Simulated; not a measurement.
# Pb2Ti2O6, r2SCAN: a self-consistent calculation at fixed positions

Program: an electronic-structure code (development build), plane waves with its own PAW datasets. The cell matches entry 2107529 of the Crystallography Open Database, at 0.987 times its volume per atom.

## Input

Lengths are in Å, energies in eV and positions fractional. Keys for the starting density, mixing and convergence are left out.

```yaml
crystal:
  lattice:
    - [3.94654879, 3.94654879, 0.0]
    - [3.94654879, -3.94654879, 0.0]
    - [0.0, 0.0, 3.94654879]
  atoms:
    - { symbol: Pb, position: [0.0, 0.0, 0.0] }
    - { symbol: Pb, position: [0.5, 0.5, 0.0] }
    - { symbol: Ti, position: [0.0, 0.5, 0.5], spin: 1.0 }
    - { symbol: Ti, position: [0.5, 0.0, 0.5], spin: -1.0 }
    - { symbol: O, position: [0.25, 0.75, 0.5] }
    - { symbol: O, position: [0.75, 0.25, 0.5] }
    - { symbol: O, position: [0.25, 0.25, 0.5] }
    - { symbol: O, position: [0.75, 0.75, 0.5] }
    - { symbol: O, position: [0.0, 0.5, 0.0] }
    - { symbol: O, position: [0.5, 0.0, 0.0] }
kpoints:
  mp_grid: { grid: [3, 3, 5], shift: [0.5, 0.5, 0.0] }
magnetization:
  spin_polarized: true
scf:
  occupations: { method: fermi_dirac }
hamiltonian:
  pseudopotentials: { kind: paw }
  xc: r2scan
total_charge: -1
basis:
  ecutwfc: 500
```

## Result

- Free energy: -32258.4753 eV per cell, -3225.8475 eV per atom (its zero depends on the PAW datasets)
- Energy extrapolated to zero smearing: -32258.4294 eV per cell
- Valence electrons: 89
- k-points at the start of the run: 9
- Spin: collinear
- Total spin moment of the cell: about -0.8 μB

Electrons near each atom are the smooth valence density's integral over a sphere (radii in Å: Pb 1.40, Ti 1.40, O 0.95). The spheres may overlap, only waves up to 11 Å⁻¹ are summed, and the values aren't ionic charges. The spin moments are the program's own, from other spheres that don't overlap.

| Atom | Electrons | Spin moment, μB |
|---|---|---|
| Pb 1 | 11.83 | 0.00 |
| Pb 2 | 11.83 | 0.00 |
| Ti 3 | 11.99 | -0.27 |
| Ti 4 | 11.99 | -0.27 |
| O 5 | 5.77 | 0.01 |
| O 6 | 5.77 | 0.01 |
| O 7 | 5.77 | 0.01 |
| O 8 | 5.77 | 0.01 |
| O 9 | 5.77 | 0.01 |
| O 10 | 5.77 | 0.01 |

Long-wave Fourier components of the smooth valence density, as its integral over the cell times exp(-iG·r), in electrons:

| h k l | d, Å | Re | Im |
|---|---|---|---|
| 0 0 1 | 3.946 | -8.92 | 0.00 |
| 1 1 0 | 3.946 | -8.92 | 0.00 |
| 1 -1 0 | 3.946 | -8.92 | 0.00 |
| 0 2 0 | 2.791 | 18.7 | 0.00 |
| 1 1 1 | 2.791 | 18.7 | 0.00 |
| 1 1 -1 | 2.791 | 18.7 | 0.00 |
| 1 -1 1 | 2.791 | 18.7 | 0.00 |
| 1 -1 -1 | 2.791 | 18.7 | 0.00 |
| 2 0 0 | 2.791 | 18.7 | 0.00 |
| 0 2 1 | 2.279 | 21.1 | 0.00 |
| 0 2 -1 | 2.279 | 21.1 | 0.00 |
| 2 0 1 | 2.279 | 21.1 | 0.00 |
| 2 0 -1 | 2.279 | 21.1 | 0.00 |
| 0 0 2 | 1.973 | 35.9 | 0.00 |

This state isn't known to be the ground state.
